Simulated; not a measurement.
# Tm2SO2MnBi2Te4, RPBE: a self-consistent calculation at fixed positions

Program: an electronic-structure code (development build), plane waves with its own PAW datasets. The cell is a stack of two films. It was generated, and needn't be a real material.

## Input

Lengths are in Å, energies in eV and positions fractional. Keys for the starting density, mixing and convergence are left out.

```yaml
crystal:
  lattice:
    - [4.103975, 0.000335, 0.00015]
    - [2.052275, 3.553875, -0.000301]
    - [0.000812, -0.002358, 22.282812]
  atoms:
    - { symbol: Tm, position: [0.055841, 0.831282, 0.190255] }
    - { symbol: Tm, position: [0.376132, 0.229959, 0.048489] }
    - { symbol: S, position: [0.65155, 0.581572, 0.117752] }
    - { symbol: O, position: [0.062388, 0.788699, 0.040025] }
    - { symbol: O, position: [0.352826, 0.11361, 0.213145] }
    - { symbol: Mn, position: [0.479778, 0.665848, 0.41756] }
    - { symbol: Bi, position: [0.908826, 0.988504, 0.616464] }
    - { symbol: Bi, position: [0.864792, 0.955466, 0.936401] }
    - { symbol: Te, position: [0.558098, 0.699565, 0.705441] }
    - { symbol: Te, position: [0.261429, 0.331085, 0.857647] }
    - { symbol: Te, position: [0.915558, 0.019961, 0.323182] }
    - { symbol: Te, position: [0.142144, 0.365861, 0.498397] }
kpoints:
  mp_grid: { grid: [5, 5, 1], shift: [0.0, 0.0, 0.5] }
magnetization:
  spin_polarized: false
scf:
  occupations: { method: fermi_dirac }
  lower_state_search: "off"
hamiltonian:
  pseudopotentials: { kind: paw }
  xc: rpbe
basis:
  ecutwfc: 420
```

## Result

- Free energy: -84575.0933 eV per cell, -7047.9244 eV per atom (its zero depends on the PAW datasets)
- Energy extrapolated to zero smearing: -84574.5303 eV per cell
- Valence electrons: 173
- k-points at the start of the run: 13
- Spin: not polarised

Electrons near each atom are the smooth valence density's integral over a sphere (radii in Å: Tm 1.40, S 1.32, O 0.95, Mn 1.40, Bi 1.40, Te 1.40). The spheres may overlap, only waves up to 11 Å⁻¹ are summed, and the values aren't ionic charges.

| Atom | Electrons |
|---|---|
| Tm 1 | 20.84 |
| Tm 2 | 21.05 |
| S 3 | 5.43 |
| O 4 | 5.66 |
| O 5 | 5.55 |
| Mn 6 | 13.82 |
| Bi 7 | 12.66 |
| Bi 8 | 12.87 |
| Te 9 | 14.00 |
| Te 10 | 14.12 |
| Te 11 | 13.92 |
| Te 12 | 13.99 |

Long-wave Fourier components of the smooth valence density, as its integral over the cell times exp(-iG·r), in electrons:

| h k l | d, Å | Re | Im |
|---|---|---|---|
| 0 0 1 | 22.283 | 14.0 | -17.9 |
| 0 0 2 | 11.141 | 10.9 | -11.1 |
| 0 0 3 | 7.428 | 0.87 | -3.37 |
| 0 0 4 | 5.571 | -5.03 | 15.2 |
| 0 0 5 | 4.457 | 0.84 | -22.5 |
| 0 0 6 | 3.714 | 12.6 | -36.2 |
| 1 1 0 | 3.554 | 5.84 | 26.2 |
| 1 0 0 | 3.554 | 11.2 | -20.4 |
| 0 1 0 | 3.554 | 19.8 | 5.63 |
| 1 1 -1 | 3.510 | -22.3 | 48.0 |
| 1 1 1 | 3.510 | -3.71 | 13.5 |
| 1 0 1 | 3.510 | -11.2 | -25.7 |
| 0 1 -1 | 3.510 | 3.66 | 2.34 |
| 1 0 -1 | 3.509 | 6.52 | 1.33 |

This state isn't known to be the ground state.
